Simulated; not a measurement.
# Se2PtRb2, r2SCAN: a self-consistent calculation at fixed positions

Program: an electronic-structure code (development build), plane waves with its own PAW datasets. The cell is a known structure type with other elements put in, at an estimated volume. It was generated, and needn't be a real material.

## Input

Lengths are in Å, energies in eV and positions fractional. Keys for the starting density, mixing and convergence are left out.

```yaml
crystal:
  lattice:
    - [0.0, 0.0, 3.766002]
    - [5.10583, -3.791867, 1.883001]
    - [5.10583, 3.791867, -1.883001]
  atoms:
    - { symbol: Se, position: [0.705, 0.795, 0.205] }
    - { symbol: Se, position: [0.295, 0.205, 0.795] }
    - { symbol: Pt, position: [0.0, 0.0, 0.0] }
    - { symbol: Rb, position: [0.5, 0.685, 0.685] }
    - { symbol: Rb, position: [0.5, 0.315, 0.315] }
kpoints:
  mp_grid: { grid: [5, 3, 3], shift: [0.0, 0.0, 0.0] }
magnetization:
  spin_polarized: false
scf:
  occupations: { method: fermi_dirac }
  lower_state_search: "off"
hamiltonian:
  pseudopotentials: { kind: paw }
  xc: r2scan
basis:
  ecutwfc: 500
```

## Result

- Free energy: -30054.2548 eV per cell, -6010.8510 eV per atom (its zero depends on the PAW datasets)
- Energy extrapolated to zero smearing: -30054.2547 eV per cell
- Valence electrons: 68
- k-points at the start of the run: 16
- Spin: not polarised

Electrons near each atom are the smooth valence density's integral over a sphere (radii in Å: Se 1.40, Pt 1.40, Rb 1.40). The spheres may overlap, only waves up to 11 Å⁻¹ are summed, and the values aren't ionic charges.

| Atom | Electrons |
|---|---|
| Se 1 | 15.24 |
| Se 2 | 15.24 |
| Pt 3 | 17.19 |
| Rb 4 | 7.46 |
| Rb 5 | 7.46 |

Long-wave Fourier components of the smooth valence density, as its integral over the cell times exp(-iG·r), in electrons:

| h k l | d, Å | Re | Im |
|---|---|---|---|
| 0 0 1 | 6.088 | 18.2 | 0.00 |
| 0 1 0 | 6.088 | 18.2 | 0.00 |
| 0 1 1 | 5.106 | 33.7 | 0.00 |
| 0 1 -1 | 3.792 | 2.53 | 0.00 |
| 1 1 0 | 3.533 | -7.74 | 0.00 |
| 1 0 -1 | 3.533 | -7.74 | 0.00 |
| 1 0 0 | 3.373 | -3.94 | 0.00 |
| 1 1 -1 | 3.373 | -3.94 | 0.00 |
| 0 1 2 | 3.105 | 25.4 | 0.00 |
| 0 2 1 | 3.105 | 25.4 | 0.00 |
| 0 0 2 | 3.044 | -13.4 | 0.00 |
| 0 2 0 | 3.044 | -13.4 | 0.00 |
| 1 0 -2 | 2.814 | 9.76 | 0.00 |
| 1 1 1 | 2.814 | 9.76 | 0.00 |

This state isn't known to be the ground state.
